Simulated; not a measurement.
# Mn2C2O6, PBEsol: a self-consistent calculation at fixed positions

Program: an electronic-structure code (development build), plane waves with its own PAW datasets. The cell is strained, with displaced atoms. It was generated, and needn't be a real material.

## Input

Lengths are in Å, energies in eV and positions fractional. Keys for the starting density, mixing and convergence are left out.

```yaml
crystal:
  lattice:
    - [4.636053, 0.050728, -0.050467]
    - [-2.274095, 3.954181, -0.02254]
    - [-2.358543, 1.240857, 5.132482]
  atoms:
    - { symbol: Mn, position: [0.020329, 0.982867, 0.00246] }
    - { symbol: Mn, position: [0.488788, 0.478977, 0.522427] }
    - { symbol: C, position: [0.2712, 0.737214, 0.765325] }
    - { symbol: C, position: [0.742281, 0.269665, 0.237262] }
    - { symbol: O, position: [0.510025, 0.748436, 0.751202] }
    - { symbol: O, position: [0.212713, 0.017471, 0.727343] }
    - { symbol: O, position: [0.954179, 0.52612, 0.715025] }
    - { symbol: O, position: [0.487981, 0.251179, 0.24734] }
    - { symbol: O, position: [0.765515, 0.946394, 0.267301] }
    - { symbol: O, position: [0.995052, 0.517781, 0.217583] }
kpoints:
  mp_grid: { grid: [5, 5, 4], shift: [0.5, 0.0, 0.5] }
magnetization:
  spin_polarized: false
scf:
  occupations: { method: fermi_dirac, width: 0.0118 }
  lower_state_search: "off"
hamiltonian:
  pseudopotentials: { kind: paw }
  xc: pbesol
basis:
  ecutwfc: 420
```

## Result

- Free energy: -11586.7889 eV per cell, -1158.6789 eV per atom (its zero depends on the PAW datasets)
- Energy extrapolated to zero smearing: -11586.7839 eV per cell
- Valence electrons: 74
- k-points at the start of the run: 50
- Spin: not polarised

Electrons near each atom are the smooth valence density's integral over a sphere (radii in Å: Mn 1.40, C 1.06, O 0.95). The spheres may overlap, only waves up to 11 Å⁻¹ are summed, and the values aren't ionic charges.

| Atom | Electrons |
|---|---|
| Mn 1 | 14.51 |
| Mn 2 | 14.61 |
| C 3 | 6.55 |
| C 4 | 6.48 |
| O 5 | 6.22 |
| O 6 | 5.89 |
| O 7 | 5.97 |
| O 8 | 6.14 |
| O 9 | 5.70 |
| O 10 | 6.13 |

Long-wave Fourier components of the smooth valence density, as its integral over the cell times exp(-iG·r), in electrons:

| h k l | d, Å | Re | Im |
|---|---|---|---|
| 0 0 1 | 5.121 | -0.65 | 1.53 |
| 1 0 0 | 3.881 | 0.98 | -0.64 |
| 0 1 0 | 3.873 | -0.71 | 2.22 |
| 1 -1 -1 | 3.848 | -0.93 | -2.98 |
| 1 0 -1 | 3.623 | 9.65 | 0.68 |
| 1 -1 0 | 3.516 | 12.9 | -6.20 |
| 0 1 1 | 3.499 | 8.96 | 1.09 |
| 0 1 -1 | 2.796 | 28.8 | 3.47 |
| 1 -1 -2 | 2.769 | 29.5 | -0.81 |
| 1 0 1 | 2.743 | 29.2 | -2.04 |
| 0 0 2 | 2.561 | -7.68 | -6.50 |
| 1 0 -2 | 2.483 | 1.26 | -2.03 |
| 1 -1 1 | 2.422 | -0.91 | -0.07 |
| 0 1 2 | 2.405 | -0.41 | 3.14 |

This state isn't known to be the ground state.
